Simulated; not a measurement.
# Ru2Y4Ge4, PBE: a self-consistent calculation at fixed positions

Program: an electronic-structure code (development build), plane waves with its own PAW datasets. The cell is a known structure type with other elements put in, then strained and with its atoms displaced. It was generated, and needn't be a real material.

## Input

Lengths are in Å, energies in eV and positions fractional. Keys for the starting density, mixing and convergence are left out.

```yaml
crystal:
  lattice:
    - [0.015382, -0.014259, 4.335439]
    - [0.583378, -9.098121, -2.136003]
    - [5.464617, -0.083645, 2.187292]
  atoms:
    - { symbol: Ru, position: [0.834873, 0.633397, 0.923163] }
    - { symbol: Ru, position: [0.16408, 0.370606, 0.082948] }
    - { symbol: "Y", position: [0.79711, 0.318571, 0.671408] }
    - { symbol: "Y", position: [0.171649, 0.669427, 0.333173] }
    - { symbol: Ge, position: [0.575748, 0.423082, 0.276887] }
    - { symbol: Ge, position: [0.442601, 0.581515, 0.717575] }
    - { symbol: "Y", position: [0.560739, 0.888332, 0.741784] }
    - { symbol: "Y", position: [0.409585, 0.11603, 0.279712] }
    - { symbol: Ge, position: [0.857754, 0.878293, 0.142061] }
    - { symbol: Ge, position: [0.148328, 0.134745, 0.877816] }
kpoints:
  mp_grid: { grid: [5, 2, 4], shift: [0.5, 0.0, 0.5] }
magnetization:
  spin_polarized: false
scf:
  occupations: { method: fermi_dirac }
  lower_state_search: "off"
hamiltonian:
  pseudopotentials: { kind: paw }
  xc: pbe
basis:
  ecutwfc: 420
```

## Result

- Free energy: -44339.5990 eV per cell, -4433.9599 eV per atom (its zero depends on the PAW datasets)
- Energy extrapolated to zero smearing: -44339.4972 eV per cell
- Valence electrons: 132
- k-points at the start of the run: 20
- Spin: not polarised

Electrons near each atom are the smooth valence density's integral over a sphere (radii in Å: Ru 1.40, Y 1.40, Ge 1.40). The spheres may overlap, only waves up to 11 Å⁻¹ are summed, and the values aren't ionic charges.

| Atom | Electrons |
|---|---|
| Ru 1 | 15.14 |
| Ru 2 | 15.19 |
| Y 3 | 8.90 |
| Y 4 | 8.89 |
| Ge 5 | 13.22 |
| Ge 6 | 13.18 |
| Y 7 | 8.83 |
| Y 8 | 8.86 |
| Ge 9 | 13.04 |
| Ge 10 | 13.11 |

Long-wave Fourier components of the smooth valence density, as its integral over the cell times exp(-iG·r), in electrons:

| h k l | d, Å | Re | Im |
|---|---|---|---|
| 0 1 0 | 9.096 | -19.4 | -0.71 |
| 0 0 1 | 5.440 | 25.8 | -1.33 |
| 0 1 1 | 4.840 | -4.23 | -0.38 |
| 0 2 0 | 4.548 | 2.67 | -0.98 |
| 0 1 -1 | 4.515 | 7.18 | -0.52 |
| 1 0 1 | 3.970 | 17.1 | -3.63 |
| 1 -1 0 | 3.943 | 23.6 | -1.38 |
| 1 -1 1 | 3.912 | 9.30 | -0.35 |
| 1 0 0 | 3.905 | -1.43 | 0.34 |
| 0 2 1 | 3.633 | 21.8 | -1.91 |
| 1 1 1 | 3.416 | 2.81 | -0.47 |
| 1 -2 0 | 3.386 | 3.42 | 1.15 |
| 0 2 -1 | 3.361 | -23.5 | 2.80 |
| 1 1 0 | 3.314 | -7.12 | -0.95 |

This state isn't known to be the ground state.
